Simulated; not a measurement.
# Be2As2, a composed functional with spin-orbit coupling: a self-consistent calculation at fixed positions

Program: an electronic-structure code (development build), plane waves with its own PAW datasets. The cell is a known structure type with other elements put in, at an estimated volume. It was generated, and needn't be a real material.

## Input

Lengths are in Å, energies in eV and positions fractional. Keys for the starting density, mixing and convergence are left out.

```yaml
crystal:
  lattice:
    - [1.825954, 3.162643, 0.0]
    - [-1.825954, 3.162643, 0.0]
    - [0.0, 0.0, 4.836022]
  atoms:
    - { symbol: Be, position: [0.0, 0.0, 0.0] }
    - { symbol: Be, position: [0.0, 0.0, 0.5] }
    - { symbol: As, position: [0.33333, 0.33334, 0.25] }
    - { symbol: As, position: [0.66666, 0.66667, 0.75] }
kpoints:
  mp_grid: { grid: [3, 3, 2], shift: [0, 0, 0] }
magnetization:
  noncollinear: true
  spin_orbit: true
scf:
  occupations: { method: fermi_dirac }
hamiltonian:
  pseudopotentials: { kind: paw_fr }
  xc:
    exchange: pbe
    correlation: pbe
    exx: [{ coeff: 0.304, omega: 0.676 }, { coeff: 0.086 }]
basis:
  ecutwfc: 420
```

## Result

The hybrid ran on the mesh above. Its free energy and density were then corrected to a 6×6×4 mesh, by adding the change that a PBE run showed between the two meshes.

- Free energy: -9898.3027 eV per cell, -2474.5757 eV per atom (its zero depends on the PAW datasets)
- Valence electrons: 34
- k-points at the start of the run: 6
- Spin: spinor wavefunctions, with every site's spin moment under 0.01 μB

Electrons near each atom are the smooth valence density's integral over a sphere (radii in Å: Be 1.31, As 1.40). The spheres may overlap, only waves up to 11 Å⁻¹ are summed, and the values aren't ionic charges.

| Atom | Electrons |
|---|---|
| Be 1 | 2.04 |
| Be 2 | 2.04 |
| As 3 | 14.15 |
| As 4 | 14.15 |

Long-wave Fourier components of the smooth valence density, as its integral over the cell times exp(-iG·r), in electrons:

| h k l | d, Å | Re | Im |
|---|---|---|---|
| 0 1 0 | 3.163 | -9.11 | 0.00 |
| 1 0 0 | 3.163 | -9.11 | 0.00 |
| 1 1 0 | 3.163 | -9.11 | 0.00 |
| 0 1 1 | 2.647 | -15.9 | 0.00 |
| 0 1 -1 | 2.647 | 15.9 | 0.00 |
| 1 0 1 | 2.647 | -15.9 | 0.00 |
| 1 0 -1 | 2.647 | 15.9 | 0.00 |
| 1 1 1 | 2.647 | 15.9 | 0.00 |
| 1 1 -1 | 2.647 | -15.9 | 0.00 |
| 0 0 2 | 2.418 | -16.7 | 0.00 |
| 0 1 2 | 1.921 | 6.80 | 0.00 |
| 0 1 -2 | 1.921 | 6.80 | 0.00 |
| 1 0 2 | 1.921 | 6.80 | 0.00 |
| 1 0 -2 | 1.921 | 6.80 | 0.00 |

This state isn't known to be the ground state.
